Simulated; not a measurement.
# F6Zr2Cr2, r2SCAN +U: a self-consistent calculation at fixed positions

Program: an electronic-structure code (development build), plane waves with its own PAW datasets. The cell is a known structure type with other elements put in, at an estimated volume. It was generated, and needn't be a real material.

## Input

Lengths are in Å, energies in eV and positions fractional. Keys for the starting density, mixing and convergence are left out.

```yaml
crystal:
  lattice:
    - [3.7771349, 3.7771349, 0.0]
    - [3.7771349, -3.7771349, 0.0]
    - [0.0, 0.0, 3.7771349]
  atoms:
    - { symbol: F, position: [0.25, 0.25, 0.0] }
    - { symbol: F, position: [0.75, 0.75, 0.0] }
    - { symbol: F, position: [0.25, 0.75, 0.0] }
    - { symbol: F, position: [0.75, 0.25, 0.0] }
    - { symbol: F, position: [0.0, 0.0, 0.5] }
    - { symbol: F, position: [0.5, 0.5, 0.5] }
    - { symbol: Zr, position: [0.0, 0.5, 0.5] }
    - { symbol: Zr, position: [0.5, 0.0, 0.5] }
    - { symbol: Cr, position: [0.0, 0.0, 0.0], spin: 3.0 }
    - { symbol: Cr, position: [0.5, 0.5, 0.0], spin: 3.0 }
kpoints:
  mp_grid: { grid: [4, 4, 5], shift: [0.0, 0.0, 0.5] }
magnetization:
  spin_polarized: true
scf:
  occupations: { method: fermi_dirac }
  lower_state_search: full
hamiltonian:
  pseudopotentials: { kind: paw }
  xc: r2scan
  hubbard:
    projectors: all-electron-ortho-atomic
    sites: [{ species: Cr, l: d, u: 4.25, j: 0.7 }]
basis:
  ecutwfc: 500
```

## Result

- Free energy: -20006.4653 eV per cell, -2000.6465 eV per atom (its zero depends on the PAW datasets)
- Energy extrapolated to zero smearing: -20006.4044 eV per cell
- Valence electrons: 94
- k-points at the start of the run: 42 (the crystal's symmetry wasn't imposed)
- Spin: collinear
- Total spin moment of the cell: about 5.9 μB

Electrons near each atom are the smooth valence density's integral over a sphere (radii in Å: F 0.96, Zr 1.40, Cr 1.40). The spheres may overlap, only waves up to 11 Å⁻¹ are summed, and the values aren't ionic charges. The spin moments are the program's own, from other spheres that don't overlap.

| Atom | Electrons | Spin moment, μB |
|---|---|---|
| F 1 | 6.88 | 0.07 |
| F 2 | 6.88 | 0.07 |
| F 3 | 6.87 | 0.05 |
| F 4 | 6.87 | 0.05 |
| F 5 | 6.87 | 0.07 |
| F 6 | 6.87 | 0.07 |
| Zr 7 | 10.14 | 1.59 |
| Zr 8 | 10.14 | 1.59 |
| Cr 9 | 14.84 | 0.02 |
| Cr 10 | 14.84 | 0.02 |

Long-wave Fourier components of the smooth valence density, as its integral over the cell times exp(-iG·r), in electrons:

| h k l | d, Å | Re | Im |
|---|---|---|---|
| 1 1 0 | 3.777 | 18.1 | 0.00 |
| 0 0 1 | 3.777 | 18.1 | 0.00 |
| 1 -1 0 | 3.777 | 18.1 | 0.00 |
| 1 0 1 | 3.084 | -0.05 | 0.00 |
| 1 0 -1 | 3.084 | 0.05 | 0.00 |
| 0 1 1 | 3.084 | 0.05 | 0.00 |
| 0 1 -1 | 3.084 | -0.05 | 0.00 |
| 1 1 1 | 2.671 | 17.7 | 0.00 |
| 1 1 -1 | 2.671 | 17.7 | 0.00 |
| 2 0 0 | 2.671 | 17.7 | 0.00 |
| 0 2 0 | 2.671 | 17.7 | 0.00 |
| 1 -1 1 | 2.671 | 17.7 | 0.00 |
| 1 -1 -1 | 2.671 | 17.7 | 0.00 |
| 0 2 1 | 2.181 | -19.1 | 0.00 |

This state isn't known to be the ground state.
